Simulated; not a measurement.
# Se4Ag4Hg4, r2SCAN: a self-consistent calculation at fixed positions

Program: an electronic-structure code (development build), plane waves with its own PAW datasets. The cell is a known structure type with other elements put in, then strained and with its atoms displaced. It was generated, and needn't be a real material.

## Input

Lengths are in Å, energies in eV and positions fractional. Keys for the starting density, mixing and convergence are left out.

```yaml
crystal:
  lattice:
    - [7.278806, -0.040825, 0.10973]
    - [-0.025326, 4.469956, -0.001204]
    - [0.127556, -0.002256, 8.518832]
  atoms:
    - { symbol: Se, position: [0.314343, 0.253358, 0.099694] }
    - { symbol: Se, position: [0.162523, 0.735191, 0.637066] }
    - { symbol: Se, position: [0.831428, 0.235815, 0.390918] }
    - { symbol: Se, position: [0.657738, 0.811912, 0.913277] }
    - { symbol: Ag, position: [0.676084, 0.19184, 0.075418] }
    - { symbol: Ag, position: [0.806796, 0.705018, 0.597369] }
    - { symbol: Ag, position: [0.14334, 0.211459, 0.394619] }
    - { symbol: Ag, position: [0.354562, 0.777079, 0.91221] }
    - { symbol: Hg, position: [0.480788, 0.283694, 0.681343] }
    - { symbol: Hg, position: [0.962169, 0.669577, 0.184288] }
    - { symbol: Hg, position: [0.994525, 0.24197, 0.820429] }
    - { symbol: Hg, position: [0.496367, 0.703841, 0.322513] }
kpoints:
  mp_grid: { grid: [3, 4, 2], shift: [0.5, 0.5, 0.5] }
magnetization:
  spin_polarized: false
scf:
  occupations: { method: fermi_dirac, width: 0.0122 }
  lower_state_search: "off"
hamiltonian:
  pseudopotentials: { kind: paw }
  xc: r2scan
basis:
  ecutwfc: 500
```

## Result

- Free energy: -107636.8230 eV per cell, -8969.7353 eV per atom (its zero depends on the PAW datasets)
- Energy extrapolated to zero smearing: -107636.8201 eV per cell
- Valence electrons: 220
- k-points at the start of the run: 12
- Spin: not polarised

Electrons near each atom are the smooth valence density's integral over a sphere (radii in Å: Se 1.40, Ag 1.40, Hg 1.40). The spheres may overlap, only waves up to 11 Å⁻¹ are summed, and the values aren't ionic charges.

| Atom | Electrons |
|---|---|
| Se 1 | 14.95 |
| Se 2 | 14.92 |
| Se 3 | 15.13 |
| Se 4 | 15.46 |
| Ag 5 | 18.24 |
| Ag 6 | 17.96 |
| Ag 7 | 18.10 |
| Ag 8 | 18.24 |
| Hg 9 | 18.50 |
| Hg 10 | 18.49 |
| Hg 11 | 18.44 |
| Hg 12 | 18.48 |

Long-wave Fourier components of the smooth valence density, as its integral over the cell times exp(-iG·r), in electrons:

| h k l | d, Å | Re | Im |
|---|---|---|---|
| 0 0 1 | 8.516 | 5.47 | 1.32 |
| 1 0 0 | 7.276 | -0.91 | 5.85 |
| 1 0 1 | 5.616 | -16.1 | -4.01 |
| 1 0 -1 | 5.452 | -25.1 | 4.62 |
| 0 1 0 | 4.470 | -2.53 | -2.60 |
| 0 0 2 | 4.258 | -4.71 | 1.80 |
| 0 1 -1 | 3.958 | 21.8 | -3.93 |
| 0 1 1 | 3.957 | 1.87 | 3.43 |
| 1 -1 0 | 3.828 | -0.21 | 10.7 |
| 1 1 0 | 3.789 | -8.81 | -8.44 |
| 1 0 2 | 3.724 | -4.18 | 7.71 |
| 2 0 0 | 3.638 | 4.28 | 6.69 |
| 1 0 -2 | 3.628 | -13.0 | 7.97 |
| 1 -1 1 | 3.513 | -13.5 | 7.81 |

This state isn't known to be the ground state.
